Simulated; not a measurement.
# ReInSr2O6, PBE +U with spin-orbit coupling: a self-consistent calculation at fixed positions

Program: an electronic-structure code (development build), plane waves with its own PAW datasets. The cell is a known structure type with other elements put in, at an estimated volume. It was generated, and needn't be a real material.

## Input

Lengths are in Å, energies in eV and positions fractional. Keys for the starting density, mixing and convergence are left out.

```yaml
crystal:
  lattice:
    - [0.0, 4.10099864, 4.10099864]
    - [4.10099864, 0.0, 4.10099864]
    - [4.10099864, 4.10099864, 0.0]
  atoms:
    - { symbol: Re, position: [0.0, 0.0, 0.0] }
    - { symbol: In, position: [0.5, 0.5, 0.5] }
    - { symbol: Sr, position: [0.25, 0.25, 0.25] }
    - { symbol: Sr, position: [0.75, 0.75, 0.75] }
    - { symbol: O, position: [0.76335049, 0.23664951, 0.23664951] }
    - { symbol: O, position: [0.23664951, 0.76335049, 0.76335049] }
    - { symbol: O, position: [0.23664951, 0.76335049, 0.23664951] }
    - { symbol: O, position: [0.76335049, 0.23664951, 0.76335049] }
    - { symbol: O, position: [0.23664951, 0.23664951, 0.76335049] }
    - { symbol: O, position: [0.76335049, 0.76335049, 0.23664951] }
kpoints:
  mp_grid: { grid: [4, 4, 4], shift: [0.0, 0.0, 0.0] }
magnetization:
  noncollinear: true
  spin_orbit: true
scf:
  occupations: { method: gaussian, width: 0.0487 }
hamiltonian:
  pseudopotentials: { kind: paw_fr }
  xc: pbe
  hubbard:
    projectors: all-electron-ortho-atomic
    sites: [{ species: Re, l: d, u: 3.97, j: 0.73 }]
basis:
  ecutwfc: 420
```

## Result

- Free energy: -26991.1949 eV per cell, -2699.1195 eV per atom (its zero depends on the PAW datasets)
- Energy extrapolated to zero smearing: -26991.1949 eV per cell
- Valence electrons: 84
- k-points at the start of the run: 36 (the crystal's symmetry wasn't imposed)
- Spin: spinor wavefunctions, with every site's spin moment under 0.01 μB

Electrons near each atom are the smooth valence density's integral over a sphere (radii in Å: Re 1.40, In 1.40, Sr 1.40, O 0.95). The spheres may overlap, only waves up to 11 Å⁻¹ are summed, and the values aren't ionic charges.

| Atom | Electrons |
|---|---|
| Re 1 | 14.54 |
| In 2 | 11.67 |
| Sr 3 | 7.97 |
| Sr 4 | 7.97 |
| O 5 | 5.73 |
| O 6 | 5.73 |
| O 7 | 5.73 |
| O 8 | 5.73 |
| O 9 | 5.73 |
| O 10 | 5.73 |

Eigenvalues of the Hubbard occupation matrices (spin and orbital together):

- Re 1 5d: 0.32 0.32 0.35 0.35 0.38 0.38 0.42 0.42 0.96 0.96

Long-wave Fourier components of the smooth valence density, as the integral over the cell of the density times exp(-iG·r), in electrons:

| h k l | d, Å | Re | Im |
|---|---|---|---|
| 0 0 1 | 4.735 | 4.01 | 0.00 |
| 0 1 0 | 4.735 | 4.01 | 0.00 |
| 1 0 0 | 4.735 | 4.01 | 0.00 |
| 1 1 1 | 4.735 | 4.01 | 0.00 |
| 0 1 1 | 4.101 | 17.9 | 0.00 |
| 1 0 1 | 4.101 | 17.8 | 0.00 |
| 1 1 0 | 4.101 | 17.8 | 0.00 |
| 0 1 -1 | 2.900 | 15.3 | 0.00 |
| 1 0 -1 | 2.900 | 15.3 | 0.00 |
| 1 1 2 | 2.900 | 15.3 | 0.00 |
| 1 2 1 | 2.900 | 15.3 | 0.00 |
| 1 -1 0 | 2.900 | 15.3 | 0.00 |
| 2 1 1 | 2.900 | 15.3 | 0.00 |
| 0 1 2 | 2.473 | -0.49 | 0.00 |

A later search on this cell and these settings reached a state 69 meV per atom lower, so the state above isn't the ground state.
